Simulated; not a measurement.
# Sr4Sn2S8, PBE: a self-consistent calculation at fixed positions

Program: an electronic-structure code (development build), plane waves with its own PAW datasets. The cell matches entry 1536641 of the Crystallography Open Database, at 1.043 times its volume per atom.

## Input

Lengths are in Å, energies in eV and positions fractional. Keys for the starting density, mixing and convergence are left out.

```yaml
crystal:
  lattice:
    - [-10.11838563, 0.0, 0.0]
    - [0.0, -5.2285594, 3.67292226]
    - [0.0, 5.2285594, 3.67292226]
  atoms:
    - { symbol: Sr, position: [0.0, 0.20747, 0.20747] }
    - { symbol: Sr, position: [0.5, 0.20747, 0.20747] }
    - { symbol: Sr, position: [0.75, 0.47938, 0.85786] }
    - { symbol: Sr, position: [0.25, 0.85786, 0.47938] }
    - { symbol: Sn, position: [0.75, 0.90394, 0.45694] }
    - { symbol: Sn, position: [0.25, 0.45694, 0.90394] }
    - { symbol: S, position: [0.9438, 0.09856, 0.64564] }
    - { symbol: S, position: [0.0562, 0.64564, 0.09856] }
    - { symbol: S, position: [0.5562, 0.09856, 0.64564] }
    - { symbol: S, position: [0.4438, 0.64564, 0.09856] }
    - { symbol: S, position: [0.75, 0.5092, 0.3848] }
    - { symbol: S, position: [0.25, 0.3848, 0.5092] }
    - { symbol: S, position: [0.75, 0.9522, 0.0936] }
    - { symbol: S, position: [0.25, 0.0936, 0.9522] }
kpoints:
  mp_grid: { grid: [2, 3, 3], shift: [0.5, 0.0, 0.0] }
magnetization:
  spin_polarized: false
scf:
  occupations: { method: fermi_dirac }
hamiltonian:
  pseudopotentials: { kind: paw }
  xc: pbe
basis:
  ecutwfc: 420
```

## Result

- Free energy: -33461.5008 eV per cell, -2390.1072 eV per atom (its zero depends on the PAW datasets)
- Energy extrapolated to zero smearing: -33461.5008 eV per cell
- Valence electrons: 116
- k-points at the start of the run: 4
- Spin: not polarised

Electrons near each atom are the smooth valence density's integral over a sphere (radii in Å: Sr 1.40, Sn 1.40, S 1.32). The spheres may overlap, only waves up to 11 Å⁻¹ are summed, and the values aren't ionic charges.

| Atom | Electrons |
|---|---|
| Sr 1 | 7.99 |
| Sr 2 | 7.99 |
| Sr 3 | 7.98 |
| Sr 4 | 7.98 |
| Sn 5 | 12.38 |
| Sn 6 | 12.38 |
| S 7 | 5.31 |
| S 8 | 5.31 |
| S 9 | 5.31 |
| S 10 | 5.31 |
| S 11 | 5.34 |
| S 12 | 5.34 |
| S 13 | 5.38 |
| S 14 | 5.38 |

Long-wave Fourier components of the smooth valence density, as its integral over the cell times exp(-iG·r), in electrons:

| h k l | d, Å | Re | Im |
|---|---|---|---|
| 0 0 1 | 6.011 | 1.90 | -8.63 |
| 0 1 0 | 6.011 | 1.90 | -8.63 |
| 0 1 -1 | 5.229 | -22.5 | 0.00 |
| 1 0 1 | 5.168 | 5.66 | -12.3 |
| 1 0 -1 | 5.168 | -5.66 | -12.3 |
| 1 1 0 | 5.168 | -5.66 | 12.3 |
| 1 -1 0 | 5.168 | 5.66 | 12.3 |
| 2 0 0 | 5.059 | -26.4 | 0.00 |
| 1 1 -1 | 4.645 | -1.37 | 0.00 |
| 1 -1 1 | 4.645 | 1.37 | 0.00 |
| 2 0 1 | 3.871 | 7.64 | -13.7 |
| 2 0 -1 | 3.871 | 7.64 | 13.7 |
| 2 1 0 | 3.871 | 7.64 | -13.7 |
| 2 -1 0 | 3.871 | 7.64 | 13.7 |

This state isn't known to be the ground state.
